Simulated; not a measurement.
# Mn2Ge2Mg2, PBE: a self-consistent calculation at fixed positions

Program: an electronic-structure code (development build), plane waves with its own PAW datasets. The cell is strained, with displaced atoms. It was generated, and needn't be a real material.

## Input

Lengths are in Å, energies in eV and positions fractional. Keys for the starting density, mixing and convergence are left out.

```yaml
crystal:
  lattice:
    - [3.962061, 0.003915, 0.007285]
    - [0.003915, 3.972172, 0.020811]
    - [0.012023, 0.034345, 6.585559]
  atoms:
    - { symbol: Mn, position: [0.749775, 0.34618, 0.463589] }
    - { symbol: Mn, position: [0.280389, 0.767503, 0.505429] }
    - { symbol: Ge, position: [0.255688, 0.241278, 0.75908] }
    - { symbol: Ge, position: [0.666369, 0.732049, 0.268274] }
    - { symbol: Mg, position: [0.283769, 0.267321, 0.163172] }
    - { symbol: Mg, position: [0.816725, 0.646761, 0.833199] }
kpoints:
  mp_grid: { grid: [5, 5, 3], shift: [0.5, 0.5, 0.5] }
magnetization:
  spin_polarized: false
scf:
  occupations: { method: gaussian, width: 0.2107 }
  lower_state_search: "off"
hamiltonian:
  pseudopotentials: { kind: paw }
  xc: pbe
basis:
  ecutwfc: 420
```

## Result

- Free energy: -20232.8762 eV per cell, -3372.1460 eV per atom (its zero depends on the PAW datasets)
- Energy extrapolated to zero smearing: -20232.7876 eV per cell
- Valence electrons: 78
- k-points at the start of the run: 38
- Spin: not polarised

Electrons near each atom are the smooth valence density's integral over a sphere (radii in Å: Mn 1.40, Ge 1.40, Mg 1.40). The spheres may overlap, only waves up to 11 Å⁻¹ are summed, and the values aren't ionic charges.

| Atom | Electrons |
|---|---|
| Mn 1 | 14.84 |
| Mn 2 | 14.67 |
| Ge 3 | 13.05 |
| Ge 4 | 13.67 |
| Mg 5 | 9.08 |
| Mg 6 | 9.01 |

Long-wave Fourier components of the smooth valence density, as its integral over the cell times exp(-iG·r), in electrons:

| h k l | d, Å | Re | Im |
|---|---|---|---|
| 0 0 1 | 6.585 | -18.8 | -2.49 |
| 0 1 0 | 3.972 | -11.9 | 0.43 |
| 1 0 0 | 3.962 | -6.77 | -1.78 |
| 0 1 1 | 3.417 | 9.14 | -4.87 |
| 1 0 1 | 3.400 | 13.5 | 6.81 |
| 1 0 -1 | 3.389 | -6.60 | -10.7 |
| 0 1 -1 | 3.386 | -4.03 | -4.86 |
| 0 0 2 | 3.293 | -6.41 | 7.50 |
| 1 1 0 | 2.808 | -12.3 | -13.8 |
| 1 -1 0 | 2.802 | 9.81 | -8.72 |
| 1 1 1 | 2.592 | -25.8 | 5.51 |
| 1 -1 -1 | 2.583 | 13.9 | 1.54 |
| 1 -1 1 | 2.574 | 28.8 | 0.11 |
| 1 1 -1 | 2.574 | -19.4 | 12.4 |

This state isn't known to be the ground state.
